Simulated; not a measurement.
# CaSb2O6, Hartree-Fock: a self-consistent calculation at fixed positions

Program: an electronic-structure code (development build), plane waves with its own PAW datasets. The cell is strained, with displaced atoms. It was generated, and needn't be a real material.

## Input

Lengths are in Å, energies in eV and positions fractional. Keys for the starting density, mixing and convergence are left out.

```yaml
crystal:
  lattice:
    - [5.175915, 0.092744, 0.101638]
    - [-2.507639, 4.544432, -0.043378]
    - [0.097403, 0.008235, 4.842796]
  atoms:
    - { symbol: Ca, position: [0.998012, 0.00463, 0.001627] }
    - { symbol: Sb, position: [0.334018, 0.661641, 0.499417] }
    - { symbol: Sb, position: [0.673262, 0.348933, 0.497063] }
    - { symbol: O, position: [0.375986, 0.990193, 0.283298] }
    - { symbol: O, position: [5.3e-05, 0.36574, 0.285173] }
    - { symbol: O, position: [0.6258, 0.621225, 0.285212] }
    - { symbol: O, position: [0.003175, 0.639239, 0.713282] }
    - { symbol: O, position: [0.62649, 0.012676, 0.711617] }
    - { symbol: O, position: [0.38303, 0.380605, 0.71355] }
kpoints:
  mp_grid: { grid: [3, 2, 2], shift: [0, 0, 0] }
magnetization:
  spin_polarized: false
scf:
  occupations: { method: fermi_dirac }
hamiltonian:
  pseudopotentials: { kind: paw }
  xc: hf
basis:
  ecutwfc: 420
```

## Result

The hybrid ran on the mesh above. Its free energy and density were then corrected to a 4×4×4 mesh, by adding the change that a PBE run showed between the two meshes.

- Free energy: -18005.5116 eV per cell, -2000.6124 eV per atom (its zero depends on the PAW datasets)
- Valence electrons: 76
- k-points at the start of the run: 8
- Spin: not polarised

Electrons near each atom are the smooth valence density's integral over a sphere (radii in Å: Ca 1.40, Sb 1.40, O 0.95). The spheres may overlap, only waves up to 11 Å⁻¹ are summed, and the values aren't ionic charges.

| Atom | Electrons |
|---|---|
| Ca 1 | 8.36 |
| Sb 2 | 14.15 |
| Sb 3 | 14.26 |
| O 4 | 5.91 |
| O 5 | 5.96 |
| O 6 | 6.03 |
| O 7 | 5.95 |
| O 8 | 5.91 |
| O 9 | 6.01 |

Long-wave Fourier components of the smooth valence density, as its integral over the cell times exp(-iG·r), in electrons:

| h k l | d, Å | Re | Im |
|---|---|---|---|
| 0 0 1 | 4.840 | -22.7 | -0.38 |
| 0 1 0 | 4.589 | -9.15 | 0.26 |
| 1 0 0 | 4.574 | -8.16 | 0.50 |
| 1 -1 0 | 4.438 | -7.47 | -0.10 |
| 1 0 1 | 3.386 | 16.1 | -0.33 |
| 0 1 1 | 3.334 | 17.1 | -0.42 |
| 0 1 -1 | 3.326 | 17.3 | -0.63 |
| 1 -1 1 | 3.326 | 16.1 | 0.42 |
| 1 0 -1 | 3.266 | 15.7 | -0.16 |
| 1 -1 -1 | 3.219 | 14.4 | 0.23 |
| 1 1 0 | 2.675 | 10.1 | -0.75 |
| 1 -2 0 | 2.593 | 6.23 | 1.02 |
| 2 -1 0 | 2.585 | 9.22 | 0.40 |
| 0 0 2 | 2.420 | -1.64 | -0.12 |

This state isn't known to be the ground state.
